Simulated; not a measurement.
# CaB5Co, PBE: a self-consistent calculation at fixed positions

Program: an electronic-structure code (development build), plane waves with its own PAW datasets. The cell is a crystal's, with a point defect. It was generated, and needn't be a real material.

## Input

Lengths are in Å, energies in eV and positions fractional. Keys for the starting density, mixing and convergence are left out.

```yaml
crystal:
  lattice:
    - [4.15485, 0.092764, -0.106177]
    - [0.092764, 4.195269, 0.068684]
    - [-0.106177, 0.068684, 4.192961]
  atoms:
    - { symbol: Ca, position: [0.532875, 0.491377, 0.500332] }
    - { symbol: B, position: [0.016771, 0.994138, 0.325745] }
    - { symbol: B, position: [0.017641, 0.000897, 0.702973] }
    - { symbol: B, position: [0.285613, 0.979905, 0.9865] }
    - { symbol: B, position: [0.726968, 0.025839, 0.009354] }
    - { symbol: B, position: [0.003964, 0.268531, 0.027118] }
    - { symbol: Co, position: [0.984027, 0.700087, 0.014158] }
kpoints:
  mp_grid: { grid: [4, 4, 4], shift: [0.0, 0.0, 0.0] }
magnetization:
  spin_polarized: false
scf:
  occupations: { method: methfessel_paxton, width: 0.08 }
  lower_state_search: "off"
hamiltonian:
  pseudopotentials: { kind: paw }
  xc: pbe
basis:
  ecutwfc: 420
```

## Result

- Free energy: -7719.8906 eV per cell, -1102.8415 eV per atom (its zero depends on the PAW datasets)
- Energy extrapolated to zero smearing: -7719.8906 eV per cell
- Valence electrons: 42
- k-points at the start of the run: 36
- Spin: not polarised

Electrons near each atom are the smooth valence density's integral over a sphere (radii in Å: Ca 1.40, B 1.15, Co 1.39). The spheres may overlap, only waves up to 11 Å⁻¹ are summed, and the values aren't ionic charges.

| Atom | Electrons |
|---|---|
| Ca 1 | 8.44 |
| B 2 | 3.74 |
| B 3 | 3.88 |
| B 4 | 3.77 |
| B 5 | 3.90 |
| B 6 | 3.93 |
| Co 7 | 18.56 |

Long-wave Fourier components of the smooth valence density, as its integral over the cell times exp(-iG·r), in electrons:

| h k l | d, Å | Re | Im |
|---|---|---|---|
| 0 1 0 | 4.190 | -3.56 | 11.3 |
| 0 0 1 | 4.187 | 11.9 | -1.42 |
| 1 0 0 | 4.148 | 12.9 | 2.41 |
| 1 0 -1 | 3.026 | 17.5 | 1.51 |
| 1 1 0 | 3.018 | 3.06 | 9.09 |
| 0 1 1 | 3.014 | 4.16 | 11.4 |
| 0 1 -1 | 2.912 | 2.27 | 10.1 |
| 1 -1 0 | 2.883 | 4.28 | -12.5 |
| 1 0 1 | 2.873 | 17.6 | -1.04 |
| 1 1 -1 | 2.463 | -11.0 | 9.59 |
| 1 -1 -1 | 2.444 | -7.67 | -8.95 |
| 1 1 1 | 2.433 | -8.97 | 10.6 |
| 1 -1 1 | 2.311 | -8.33 | -8.14 |
| 0 2 0 | 2.095 | -2.54 | -5.11 |

This state isn't known to be the ground state.
